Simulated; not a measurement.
# Pd2ScF2, r2SCAN: a self-consistent calculation at fixed positions

Program: an electronic-structure code (development build), plane waves with its own PAW datasets. The cell is a known structure type with other elements put in, at an estimated volume. It was generated, and needn't be a real material.

## Input

Lengths are in Å, energies in eV and positions fractional. Keys for the starting density, mixing and convergence are left out.

```yaml
crystal:
  lattice:
    - [0.0, 3.813873, 0.0]
    - [3.813873, 0.0, 0.0]
    - [1.906937, 1.906937, -4.687361]
  atoms:
    - { symbol: Pd, position: [0.75, 0.25, 0.5] }
    - { symbol: Pd, position: [0.25, 0.75, 0.5] }
    - { symbol: Sc, position: [0.0, 0.0, 0.0] }
    - { symbol: F, position: [0.375, 0.375, 0.25] }
    - { symbol: F, position: [0.625, 0.625, 0.75] }
kpoints:
  mp_grid: { grid: [5, 5, 4], shift: [0.5, 0.5, 0.5] }
magnetization:
  spin_polarized: false
scf:
  occupations: { method: fermi_dirac }
  lower_state_search: "off"
hamiltonian:
  pseudopotentials: { kind: paw }
  xc: r2scan
basis:
  ecutwfc: 500
```

## Result

- Free energy: -17729.6079 eV per cell, -3545.9216 eV per atom (its zero depends on the PAW datasets)
- Energy extrapolated to zero smearing: -17729.5783 eV per cell
- Valence electrons: 61
- k-points at the start of the run: 30
- Spin: not polarised

Electrons near each atom are the smooth valence density's integral over a sphere (radii in Å: Pd 1.40, Sc 1.40, F 0.96). The spheres may overlap, only waves up to 11 Å⁻¹ are summed, and the values aren't ionic charges.

| Atom | Electrons |
|---|---|
| Pd 1 | 17.44 |
| Pd 2 | 17.44 |
| Sc 3 | 9.21 |
| F 4 | 6.75 |
| F 5 | 6.75 |

Long-wave Fourier components of the smooth valence density, as its integral over the cell times exp(-iG·r), in electrons:

| h k l | d, Å | Re | Im |
|---|---|---|---|
| 0 0 1 | 4.687 | -21.6 | 0.00 |
| 0 1 0 | 3.533 | -1.22 | 0.00 |
| 0 1 1 | 3.533 | -1.22 | 0.00 |
| 1 0 0 | 3.533 | -1.22 | 0.00 |
| 1 0 1 | 3.533 | -1.22 | 0.00 |
| 1 -1 0 | 2.697 | -5.29 | 0.00 |
| 1 1 1 | 2.697 | -5.29 | 0.00 |
| 0 1 2 | 2.417 | 11.6 | 0.00 |
| 0 1 -1 | 2.417 | 11.6 | 0.00 |
| 1 0 2 | 2.417 | 11.6 | 0.00 |
| 1 0 -1 | 2.417 | 11.6 | 0.00 |
| 0 0 2 | 2.344 | 13.8 | 0.00 |
| 1 1 2 | 2.337 | 23.4 | 0.00 |
| 1 -1 1 | 2.337 | 23.4 | 0.00 |

This state isn't known to be the ground state.
